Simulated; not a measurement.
# Yb4Ge4Ir2, a composed functional: a self-consistent calculation at fixed positions

Program: an electronic-structure code (development build), plane waves with its own PAW datasets. The cell is strained, with displaced atoms. It was generated, and needn't be a real material.

## Input

Lengths are in Å, energies in eV and positions fractional. Keys for the starting density, mixing and convergence are left out.

```yaml
crystal:
  lattice:
    - [-0.021354, 4.245987, -0.005804]
    - [5.183327, -2.14893, 0.062793]
    - [-0.725852, 2.138448, -9.039274]
  atoms:
    - { symbol: Yb, position: [0.218764, 0.282415, 0.875049] }
    - { symbol: Yb, position: [0.839964, 0.743085, 0.128531] }
    - { symbol: Ge, position: [0.385355, 0.270722, 0.539559] }
    - { symbol: Ge, position: [0.642035, 0.744294, 0.453674] }
    - { symbol: Ge, position: [0.49584, 0.855484, 0.884144] }
    - { symbol: Ge, position: [0.537119, 0.161383, 0.112788] }
    - { symbol: Ir, position: [0.243796, 0.892273, 0.337419] }
    - { symbol: Ir, position: [0.729011, 0.125135, 0.660994] }
    - { symbol: Yb, position: [0.978261, 0.697888, 0.681796] }
    - { symbol: Yb, position: [0.959484, 0.310107, 0.332423] }
kpoints:
  mp_grid: { grid: [5, 4, 2], shift: [0.5, 0.0, 0.0] }
magnetization:
  spin_polarized: false
scf:
  occupations: { method: fermi_dirac }
  lower_state_search: "off"
hamiltonian:
  pseudopotentials: { kind: paw }
  xc: { exchange: { b88: 0.74, rpbe: 0.26 }, correlation: lyp }
basis:
  ecutwfc: 420
```

## Result

- Free energy: -96380.4655 eV per cell, -9638.0465 eV per atom (its zero depends on the PAW datasets)
- Energy extrapolated to zero smearing: -96380.2080 eV per cell
- Valence electrons: 186
- k-points at the start of the run: 22
- Spin: not polarised

Electrons near each atom are the smooth valence density's integral over a sphere (radii in Å: Yb 1.40, Ge 1.40, Ir 1.40). The spheres may overlap, only waves up to 11 Å⁻¹ are summed, and the values aren't ionic charges.

| Atom | Electrons |
|---|---|
| Yb 1 | 22.14 |
| Yb 2 | 22.19 |
| Ge 3 | 13.32 |
| Ge 4 | 13.31 |
| Ge 5 | 13.27 |
| Ge 6 | 13.23 |
| Ir 7 | 16.23 |
| Ir 8 | 16.19 |
| Yb 9 | 22.19 |
| Yb 10 | 22.22 |

Long-wave Fourier components of the smooth valence density, as its integral over the cell times exp(-iG·r), in electrons:

| h k l | d, Å | Re | Im |
|---|---|---|---|
| 0 0 1 | 9.027 | -11.3 | 0.13 |
| 0 1 0 | 5.152 | 13.6 | -1.03 |
| 0 1 -1 | 4.659 | 0.57 | 3.40 |
| 0 0 2 | 4.514 | -12.9 | 2.89 |
| 0 1 1 | 4.310 | 7.93 | -0.69 |
| 1 -1 1 | 3.879 | 6.24 | 5.69 |
| 1 0 0 | 3.849 | 12.2 | 8.20 |
| 1 -1 0 | 3.819 | 3.09 | -8.98 |
| 1 0 1 | 3.798 | 3.16 | -10.6 |
| 0 1 -2 | 3.558 | -21.3 | -1.86 |
| 1 -1 2 | 3.353 | -24.2 | 3.62 |
| 1 0 -1 | 3.329 | -19.2 | 0.68 |
| 0 1 2 | 3.252 | 20.0 | -5.85 |
| 1 -1 -1 | 3.241 | 13.6 | -4.80 |

This state isn't known to be the ground state.
